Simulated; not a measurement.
# Cs2Y2In2Se6, r2SCAN with spin-orbit coupling: a self-consistent calculation at fixed positions

Program: an electronic-structure code (development build), plane waves with its own PAW datasets. The cell is a known structure type with other elements put in, at an estimated volume. It was generated, and needn't be a real material.

## Input

Lengths are in Å, energies in eV and positions fractional. Keys for the starting density, mixing and convergence are left out.

```yaml
crystal:
  lattice:
    - [4.208786, 0.0, 0.0]
    - [2.104393, -7.853865, 0.0]
    - [0.0, 0.0, -10.986077]
  atoms:
    - { symbol: Cs, position: [0.74239, 0.51522, 0.75] }
    - { symbol: Cs, position: [0.25761, 0.48478, 0.25] }
    - { symbol: "Y", position: [0.0, 0.0, 0.0] }
    - { symbol: "Y", position: [0.0, 0.0, 0.5] }
    - { symbol: In, position: [0.45766, 0.08468, 0.75] }
    - { symbol: In, position: [0.54234, 0.91532, 0.25] }
    - { symbol: Se, position: [0.37962, 0.24076, 0.95493] }
    - { symbol: Se, position: [0.62038, 0.75924, 0.45493] }
    - { symbol: Se, position: [0.62038, 0.75924, 0.04507] }
    - { symbol: Se, position: [0.37962, 0.24076, 0.54507] }
    - { symbol: Se, position: [0.05921, 0.88158, 0.75] }
    - { symbol: Se, position: [0.94079, 0.11842, 0.25] }
kpoints:
  mp_grid: { grid: [5, 3, 2], shift: [0.5, 0.0, 0.0] }
magnetization:
  noncollinear: true
  spin_orbit: true
scf:
  occupations: { method: fermi_dirac }
hamiltonian:
  pseudopotentials: { kind: paw_fr }
  xc: r2scan
basis:
  ecutwfc: 500
```

## Result

- Free energy: -63125.7207 eV per cell, -5260.4767 eV per atom (its zero depends on the PAW datasets)
- Energy extrapolated to zero smearing: -63125.5971 eV per cell
- Valence electrons: 162
- k-points at the start of the run: 16
- Spin: spinor wavefunctions, with every site's spin moment under 0.01 μB

Electrons near each atom are the smooth valence density's integral over a sphere (radii in Å: Cs 1.40, Y 1.40, In 1.40, Se 1.40). The spheres may overlap, only waves up to 11 Å⁻¹ are summed, and the values aren't ionic charges.

| Atom | Electrons |
|---|---|
| Cs 1 | 6.70 |
| Cs 2 | 6.70 |
| Y 3 | 8.81 |
| Y 4 | 8.81 |
| In 5 | 11.66 |
| In 6 | 11.66 |
| Se 7 | 15.14 |
| Se 8 | 15.14 |
| Se 9 | 15.14 |
| Se 10 | 15.14 |
| Se 11 | 15.18 |
| Se 12 | 15.18 |

Long-wave Fourier components of the smooth valence density, as its integral over the cell times exp(-iG·r), in electrons:

| h k l | d, Å | Re | Im |
|---|---|---|---|
| 0 1 0 | 7.854 | 50.2 | 0.00 |
| 0 1 1 | 6.389 | 6.63 | 0.00 |
| 0 1 -1 | 6.389 | -6.63 | 0.00 |
| 0 0 2 | 5.493 | 2.62 | 0.00 |
| 0 1 2 | 4.501 | -8.67 | 0.00 |
| 0 1 -2 | 4.501 | -8.67 | 0.00 |
| 1 0 0 | 4.065 | -18.3 | 0.00 |
| 1 1 0 | 4.065 | -18.3 | 0.00 |
| 0 2 0 | 3.927 | -17.0 | 0.00 |
| 1 0 1 | 3.813 | 14.6 | 0.00 |
| 1 0 -1 | 3.813 | -14.6 | 0.00 |
| 1 1 1 | 3.813 | -14.6 | 0.00 |
| 1 1 -1 | 3.813 | 14.6 | 0.00 |
| 0 2 1 | 3.698 | -6.00 | 0.00 |

This state isn't known to be the ground state.
